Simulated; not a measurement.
# Pd4Sb4Te4, r2SCAN: a self-consistent calculation at fixed positions

Program: an electronic-structure code (development build), plane waves with its own PAW datasets. The cell is a slab in vacuum. It was generated, and needn't be a real material.

## Input

Lengths are in Å, energies in eV and positions fractional. Keys for the starting density, mixing and convergence are left out.

```yaml
crystal:
  lattice:
    - [6.595852, 0.0, 0.0]
    - [-0.02027, 6.610072, 0.0]
    - [0.0, 0.0, 22.07991376]
  atoms:
    - { symbol: Pd, position: [0.00572, 0.032859, 0.4172815] }
    - { symbol: Pd, position: [0.006127, 0.562644, 0.58200097] }
    - { symbol: Pd, position: [0.477957, 0.037044, 0.58129677] }
    - { symbol: Pd, position: [0.53726, 0.469008, 0.41264698] }
    - { symbol: Sb, position: [0.628924, 0.612079, 0.60928587] }
    - { symbol: Sb, position: [0.38293, 0.147384, 0.38496527] }
    - { symbol: Sb, position: [0.837242, 0.414368, 0.46422983] }
    - { symbol: Sb, position: [0.132536, 0.874602, 0.53315335] }
    - { symbol: Te, position: [0.398309, 0.375302, 0.55339079] }
    - { symbol: Te, position: [0.598042, 0.879171, 0.45939847] }
    - { symbol: Te, position: [0.122445, 0.577973, 0.39506243] }
    - { symbol: Te, position: [0.848453, 0.11584, 0.61503473] }
kpoints:
  mp_grid: { grid: [3, 3, 1], shift: [0.5, 0.0, 0.0] }
magnetization:
  spin_polarized: false
scf:
  occupations: { method: gaussian, width: 0.2253 }
  lower_state_search: "off"
hamiltonian:
  pseudopotentials: { kind: paw }
  xc: r2scan
efield:
  axis: 3
  dipole_correction: true
basis:
  ecutwfc: 500
```

## Result

- Free energy: -81916.5328 eV per cell, -6826.3777 eV per atom (its zero depends on the PAW datasets)
- Energy extrapolated to zero smearing: -81916.4428 eV per cell
- Valence electrons: 196
- k-points at the start of the run: 5
- Spin: not polarised

Electrons near each atom are the smooth valence density's integral over a sphere (radii in Å: Pd 1.40, Sb 1.40, Te 1.40). The spheres may overlap, only waves up to 11 Å⁻¹ are summed, and the values aren't ionic charges.

| Atom | Electrons |
|---|---|
| Pd 1 | 17.09 |
| Pd 2 | 17.30 |
| Pd 3 | 17.43 |
| Pd 4 | 17.54 |
| Sb 5 | 13.13 |
| Sb 6 | 13.11 |
| Sb 7 | 13.21 |
| Sb 8 | 13.03 |
| Te 9 | 14.32 |
| Te 10 | 14.05 |
| Te 11 | 14.10 |
| Te 12 | 14.03 |

Long-wave Fourier components of the smooth valence density, as the integral over the cell of the density times exp(-iG·r), in electrons:

| h k l | d, Å | Re | Im |
|---|---|---|---|
| 0 0 1 | 22.080 | -168 | 0.69 |
| 0 0 2 | 11.040 | 96.1 | -1.07 |
| 0 0 3 | 7.360 | -11.8 | 1.09 |
| 0 1 0 | 6.610 | -4.95 | -6.46 |
| 1 0 0 | 6.596 | -6.90 | 3.94 |
| 0 1 1 | 6.332 | -0.10 | 6.36 |
| 0 1 -1 | 6.332 | 8.45 | 1.60 |
| 1 0 1 | 6.320 | -7.06 | -3.45 |
| 1 0 -1 | 6.320 | 18.7 | -2.86 |
| 0 1 2 | 5.671 | 4.56 | -1.37 |
| 0 1 -2 | 5.671 | -8.35 | 5.26 |
| 1 0 2 | 5.662 | 11.9 | 2.73 |
| 1 0 -2 | 5.662 | -17.9 | -0.04 |
| 0 0 4 | 5.520 | -53.2 | -0.99 |

This state isn't known to be the ground state.
